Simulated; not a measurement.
# Ir4Sb4Se4, PBE: a self-consistent calculation at fixed positions

Program: an electronic-structure code (development build), plane waves with its own PAW datasets. The cell is a known structure type with other elements put in, then strained and with its atoms displaced. It was generated, and needn't be a real material.

## Input

Lengths are in Å, energies in eV and positions fractional. Keys for the starting density, mixing and convergence are left out.

```yaml
crystal:
  lattice:
    - [6.286622, -0.000954, 0.092541]
    - [-0.000954, 6.269596, -0.043942]
    - [0.092541, -0.043942, 6.262614]
  atoms:
    - { symbol: Ir, position: [0.015466, 0.000143, 0.018786] }
    - { symbol: Ir, position: [0.507938, 0.988205, 0.467594] }
    - { symbol: Ir, position: [0.476979, 0.498137, 0.984886] }
    - { symbol: Ir, position: [0.007018, 0.523024, 0.536503] }
    - { symbol: Sb, position: [0.657469, 0.607719, 0.645744] }
    - { symbol: Sb, position: [0.85986, 0.398743, 0.156934] }
    - { symbol: Sb, position: [0.106406, 0.880293, 0.393885] }
    - { symbol: Sb, position: [0.348484, 0.164391, 0.868196] }
    - { symbol: Se, position: [0.350887, 0.388934, 0.379316] }
    - { symbol: Se, position: [0.089806, 0.611593, 0.845204] }
    - { symbol: Se, position: [0.892694, 0.111579, 0.63438] }
    - { symbol: Se, position: [0.616995, 0.946661, 0.103652] }
kpoints:
  mp_grid: { grid: [3, 3, 3], shift: [0.5, 0.5, 0.0] }
magnetization:
  spin_polarized: false
scf:
  occupations: { method: fermi_dirac }
  lower_state_search: "off"
hamiltonian:
  pseudopotentials: { kind: paw }
  xc: pbe
basis:
  ecutwfc: 420
```

## Result

- Free energy: -95555.3615 eV per cell, -7962.9468 eV per atom (its zero depends on the PAW datasets)
- Energy extrapolated to zero smearing: -95555.3365 eV per cell
- Valence electrons: 192
- k-points at the start of the run: 14
- Spin: not polarised

Electrons near each atom are the smooth valence density's integral over a sphere (radii in Å: Ir 1.40, Sb 1.40, Se 1.40). The spheres may overlap, only waves up to 11 Å⁻¹ are summed, and the values aren't ionic charges.

| Atom | Electrons |
|---|---|
| Ir 1 | 16.09 |
| Ir 2 | 15.91 |
| Ir 3 | 16.15 |
| Ir 4 | 16.75 |
| Sb 5 | 13.38 |
| Sb 6 | 13.10 |
| Sb 7 | 13.38 |
| Sb 8 | 13.41 |
| Se 9 | 15.05 |
| Se 10 | 15.64 |
| Se 11 | 15.13 |
| Se 12 | 15.18 |

Long-wave Fourier components of the smooth valence density, as the integral over the cell of the density times exp(-iG·r), in electrons:

| h k l | d, Å | Re | Im |
|---|---|---|---|
| 1 0 0 | 6.285 | 7.91 | -1.99 |
| 0 1 0 | 6.269 | -1.64 | -3.28 |
| 0 0 1 | 6.260 | -2.02 | 5.02 |
| 1 0 1 | 4.502 | -5.96 | 9.86 |
| 0 1 -1 | 4.461 | 5.77 | 6.16 |
| 1 1 0 | 4.438 | -5.42 | 12.3 |
| 1 -1 0 | 4.438 | 2.11 | -1.49 |
| 0 1 1 | 4.399 | -0.92 | -13.9 |
| 1 0 -1 | 4.371 | -6.39 | -9.06 |
| 1 -1 1 | 3.674 | 17.1 | 4.50 |
| 1 1 1 | 3.639 | 13.3 | -0.25 |
| 1 1 -1 | 3.602 | 12.3 | 2.11 |
| 1 -1 -1 | 3.569 | 12.1 | -4.71 |
| 2 0 0 | 3.142 | 39.8 | -0.26 |

This state isn't known to be the ground state.
